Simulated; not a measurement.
# F8V2, PBE: a self-consistent calculation at fixed positions

Program: an electronic-structure code (development build), plane waves with its own PAW datasets. The cell is strained, with displaced atoms. It was generated, and needn't be a real material.

## Input

Lengths are in Å, energies in eV and positions fractional. Keys for the starting density, mixing and convergence are left out.

```yaml
crystal:
  lattice:
    - [2.764532, 0.155323, -4.867639]
    - [0.006896, 4.932371, -0.170078]
    - [2.725433, -0.148145, 4.844284]
  atoms:
    - { symbol: F, position: [0.663571, 0.416002, 0.340311] }
    - { symbol: F, position: [0.830489, 0.95109, 0.61331] }
    - { symbol: F, position: [0.342947, 0.587076, 0.654406] }
    - { symbol: F, position: [0.17237, 0.087351, 0.369563] }
    - { symbol: V, position: [0.984321, 0.989826, 0.001442] }
    - { symbol: V, position: [0.504812, 0.502901, 0.979039] }
    - { symbol: F, position: [0.154945, 0.298096, 0.930272] }
    - { symbol: F, position: [0.339853, 0.797184, 0.085401] }
    - { symbol: F, position: [0.84899, 0.728097, 0.095189] }
    - { symbol: F, position: [0.640534, 0.173557, 0.90248] }
kpoints:
  mp_grid: { grid: [4, 4, 4], shift: [0.5, 0.0, 0.0] }
magnetization:
  spin_polarized: false
scf:
  occupations: { method: fermi_dirac }
  lower_state_search: "off"
hamiltonian:
  pseudopotentials: { kind: paw }
  xc: pbe
basis:
  ecutwfc: 420
```

## Result

- Free energy: -12295.7203 eV per cell, -1229.5720 eV per atom (its zero depends on the PAW datasets)
- Energy extrapolated to zero smearing: -12295.6053 eV per cell
- Valence electrons: 82
- k-points at the start of the run: 32
- Spin: not polarised

Electrons near each atom are the smooth valence density's integral over a sphere (radii in Å: F 0.96, V 1.40). The spheres may overlap, only waves up to 11 Å⁻¹ are summed, and the values aren't ionic charges.

| Atom | Electrons |
|---|---|
| F 1 | 6.66 |
| F 2 | 6.63 |
| F 3 | 6.77 |
| F 4 | 6.65 |
| V 5 | 13.53 |
| V 6 | 14.03 |
| F 7 | 6.68 |
| F 8 | 6.72 |
| F 9 | 6.75 |
| F 10 | 6.76 |

Long-wave Fourier components of the smooth valence density, as the integral over the cell of the density times exp(-iG·r), in electrons:

| h k l | d, Å | Re | Im |
|---|---|---|---|
| 0 1 0 | 4.925 | 2.66 | 0.12 |
| 1 0 -1 | 4.848 | -1.26 | 2.59 |
| 1 0 0 | 4.794 | -0.90 | 0.84 |
| 0 0 1 | 4.761 | 25.8 | 0.10 |
| 1 1 -1 | 3.574 | 22.7 | 0.06 |
| 1 1 0 | 3.496 | 24.2 | 2.51 |
| 0 1 -1 | 3.476 | -3.69 | 2.28 |
| 1 -1 0 | 3.377 | 23.4 | 2.10 |
| 0 1 1 | 3.372 | 2.37 | 0.93 |
| 1 -1 -1 | 3.347 | 24.8 | 1.20 |
| 2 0 -1 | 2.795 | 19.4 | -2.37 |
| 1 0 -2 | 2.775 | 2.51 | 2.92 |
| 1 0 1 | 2.745 | 0.12 | -2.42 |
| 2 1 -1 | 2.494 | -11.3 | 0.77 |

This state isn't known to be the ground state.
